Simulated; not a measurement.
# S2ClMn, HSE06: a self-consistent calculation at fixed positions

Program: an electronic-structure code (development build), plane waves with its own PAW datasets. The cell is a known structure type with other elements put in, then strained and with its atoms displaced. It was generated, and needn't be a real material.

## Input

Lengths are in Å, energies in eV and positions fractional. Keys for the starting density, mixing and convergence are left out.

```yaml
crystal:
  lattice:
    - [0.008847, 3.42825, -0.005254]
    - [3.289598, -1.705417, 0.035737]
    - [-0.724798, 1.722126, -6.40522]
  atoms:
    - { symbol: S, position: [0.289643, 0.772213, 0.20382], spin: 0.0 }
    - { symbol: S, position: [0.718741, 0.23585, 0.794573], spin: 0.0 }
    - { symbol: Cl, position: [0.506914, 0.490339, 0.493489], spin: 0.0 }
    - { symbol: Mn, position: [0.000254, 0.998744, 0.996093], spin: 4.5 }
kpoints:
  mp_grid: { grid: [4, 3, 2], shift: [0, 0, 0] }
magnetization:
  spin_polarized: true
scf:
  occupations: { method: fermi_dirac, width: 0.1173 }
hamiltonian:
  pseudopotentials: { kind: paw }
  xc: hse06
basis:
  ecutwfc: 420
```

## Result

The hybrid ran on the mesh above. Its free energy and density were then corrected to a 6×6×3 mesh, by adding the change that a PBE run showed between the two meshes.

- Free energy: -6783.2820 eV per cell, -1695.8205 eV per atom (its zero depends on the PAW datasets)
- Valence electrons: 34
- k-points at the start of the run: 14
- Spin: collinear
- Total spin moment of the cell: about 2.4 μB

Electrons near each atom are the smooth valence density's integral over a sphere (radii in Å: S 1.32, Cl 1.28, Mn 1.40). The spheres may overlap, only waves up to 11 Å⁻¹ are summed, and the values aren't ionic charges. The spin moments are the program's own, from other spheres that don't overlap.

| Atom | Electrons | Spin moment, μB |
|---|---|---|
| S 1 | 5.21 | -0.49 |
| S 2 | 5.23 | -0.45 |
| Cl 3 | 6.09 | -0.51 |
| Mn 4 | 14.38 | 3.72 |

Long-wave Fourier components of the smooth valence density, as its integral over the cell times exp(-iG·r), in electrons:

| h k l | d, Å | Re | Im |
|---|---|---|---|
| 0 0 1 | 6.395 | 10.3 | 0.11 |
| 0 1 0 | 3.269 | 7.60 | -0.17 |
| 0 0 2 | 3.197 | 9.76 | 0.79 |
| 0 1 -1 | 3.068 | 9.13 | 0.04 |
| 1 0 0 | 2.998 | 5.65 | 0.17 |
| 1 -1 1 | 2.988 | 5.88 | 0.36 |
| 1 0 1 | 2.925 | 8.58 | 0.33 |
| 1 -1 0 | 2.909 | 8.56 | -0.43 |
| 0 1 1 | 2.776 | 17.3 | 0.54 |
| 1 0 -1 | 2.543 | 14.9 | -0.55 |
| 1 -1 2 | 2.542 | 15.0 | 0.33 |
| 0 1 -2 | 2.441 | 4.29 | -0.23 |
| 1 0 2 | 2.415 | 5.35 | 0.35 |
| 1 -1 -1 | 2.402 | 5.27 | 0.04 |

This state isn't known to be the ground state.
